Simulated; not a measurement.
# Ge4Nd4, PBE: a self-consistent calculation at fixed positions

Program: an electronic-structure code (development build), plane waves with its own PAW datasets. The cell is a known structure type with other elements put in, then strained and with its atoms displaced. It was generated, and needn't be a real material.

## Input

Lengths are in Å, energies in eV and positions fractional. Keys for the starting density, mixing and convergence are left out.

```yaml
crystal:
  lattice:
    - [4.405822, -0.028358, -0.031746]
    - [2.245725, -6.683949, 0.013995]
    - [0.046969, 0.02927, -6.584989]
  atoms:
    - { symbol: Ge, position: [0.3982, 0.192681, 0.436154] }
    - { symbol: Ge, position: [0.57514, 0.81206, 0.930921] }
    - { symbol: Ge, position: [0.621162, 0.809066, 0.559864] }
    - { symbol: Ge, position: [0.38212, 0.207414, 0.061599] }
    - { symbol: Nd, position: [0.033938, 0.905739, 0.262677] }
    - { symbol: Nd, position: [0.926599, 0.093131, 0.737308] }
    - { symbol: Nd, position: [0.229293, 0.537841, 0.764858] }
    - { symbol: Nd, position: [0.772591, 0.483521, 0.227461] }
kpoints:
  mp_grid: { grid: [4, 3, 3], shift: [0.5, 0.0, 0.5] }
magnetization:
  spin_polarized: false
scf:
  occupations: { method: fermi_dirac }
  lower_state_search: "off"
hamiltonian:
  pseudopotentials: { kind: paw }
  xc: pbe
basis:
  ecutwfc: 420
```

## Result

- Free energy: -46503.5679 eV per cell, -5812.9460 eV per atom (its zero depends on the PAW datasets)
- Energy extrapolated to zero smearing: -46502.4221 eV per cell
- Valence electrons: 112
- k-points at the start of the run: 18
- Spin: not polarised

Electrons near each atom are the smooth valence density's integral over a sphere (radii in Å: Ge 1.40, Nd 1.40). The spheres may overlap, only waves up to 11 Å⁻¹ are summed, and the values aren't ionic charges.

| Atom | Electrons |
|---|---|
| Ge 1 | 13.07 |
| Ge 2 | 13.10 |
| Ge 3 | 13.13 |
| Ge 4 | 13.07 |
| Nd 5 | 11.63 |
| Nd 6 | 11.63 |
| Nd 7 | 11.58 |
| Nd 8 | 11.57 |

Long-wave Fourier components of the smooth valence density, as the integral over the cell of the density times exp(-iG·r), in electrons:

| h k l | d, Å | Re | Im |
|---|---|---|---|
| 0 1 0 | 6.669 | 13.9 | 1.07 |
| 0 0 1 | 6.584 | 0.66 | 0.32 |
| 0 1 -1 | 4.707 | 5.17 | -1.50 |
| 0 1 1 | 4.664 | -14.1 | 0.24 |
| 1 1 0 | 4.199 | -19.9 | 2.23 |
| 1 0 0 | 4.167 | -16.2 | 0.70 |
| 1 1 1 | 3.558 | -2.54 | -1.06 |
| 1 0 1 | 3.548 | -1.27 | -4.27 |
| 1 1 -1 | 3.523 | 3.17 | -4.27 |
| 1 0 -1 | 3.495 | -2.21 | -1.76 |
| 0 2 0 | 3.335 | -12.1 | 0.33 |
| 0 0 2 | 3.292 | 0.17 | 0.35 |
| 1 2 0 | 3.150 | 15.3 | 1.53 |
| 1 -1 0 | 3.109 | 16.0 | 1.49 |

This state isn't known to be the ground state. Spin polarisation was switched off, and a magnetic state may lie much lower.
